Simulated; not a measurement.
# Pd2, a composed functional: a self-consistent calculation at fixed positions

Program: an electronic-structure code (development build), plane waves with its own PAW datasets. The cell is a known structure type with other elements put in, then strained and with its atoms displaced. It was generated, and needn't be a real material.

## Input

Lengths are in Å, energies in eV and positions fractional. Keys for the starting density, mixing and convergence are left out.

```yaml
crystal:
  lattice:
    - [3.567278, 0.092445, -0.0452]
    - [0.058821, 3.705246, 0.04533]
    - [-0.079695, 0.008767, 3.623763]
  atoms:
    - { symbol: Pd, position: [0.021471, 0.008288, 0.973562] }
    - { symbol: Pd, position: [0.526499, 0.506255, 0.477203] }
kpoints:
  mp_grid: { grid: [5, 5, 5], shift: [0.0, 0.5, 0.5] }
magnetization:
  spin_polarized: false
scf:
  occupations: { method: fermi_dirac }
  lower_state_search: "off"
hamiltonian:
  pseudopotentials: { kind: paw }
  xc: { exchange: r2scan, correlation: pbe }
basis:
  ecutwfc: 500
```

## Result

- Free energy: -13968.2509 eV per cell, -6984.1254 eV per atom (its zero depends on the PAW datasets)
- Energy extrapolated to zero smearing: -13968.1836 eV per cell
- Valence electrons: 36
- k-points at the start of the run: 63
- Spin: not polarised

Electrons near each atom are the smooth valence density's integral over a sphere (radii in Å: Pd 1.40). The spheres may overlap, only waves up to 11 Å⁻¹ are summed, and the values aren't ionic charges.

| Atom | Electrons |
|---|---|
| Pd 1 | 16.85 |
| Pd 2 | 16.85 |

Long-wave Fourier components of the smooth valence density, as its integral over the cell times exp(-iG·r), in electrons:

| h k l | d, Å | Re | Im |
|---|---|---|---|
| 0 1 0 | 3.702 | -0.01 | -0.17 |
| 0 0 1 | 3.622 | -0.05 | 0.30 |
| 1 0 0 | 3.563 | 0.06 | 0.41 |
| 1 1 0 | 2.623 | 20.3 | -4.05 |
| 0 1 1 | 2.610 | 20.5 | 2.24 |
| 1 0 -1 | 2.586 | 19.5 | -6.15 |
| 0 1 -1 | 2.569 | 19.9 | -4.04 |
| 1 -1 0 | 2.515 | 19.8 | -2.08 |
| 1 0 1 | 2.497 | 19.7 | 0.08 |
| 1 1 -1 | 2.140 | -0.01 | -0.03 |
| 1 1 1 | 2.110 | 0.01 | 0.34 |
| 1 -1 -1 | 2.101 | 0.04 | 0.17 |
| 1 -1 1 | 2.032 | -0.03 | 0.51 |
| 0 2 0 | 1.851 | 13.2 | -1.21 |

This state isn't known to be the ground state.
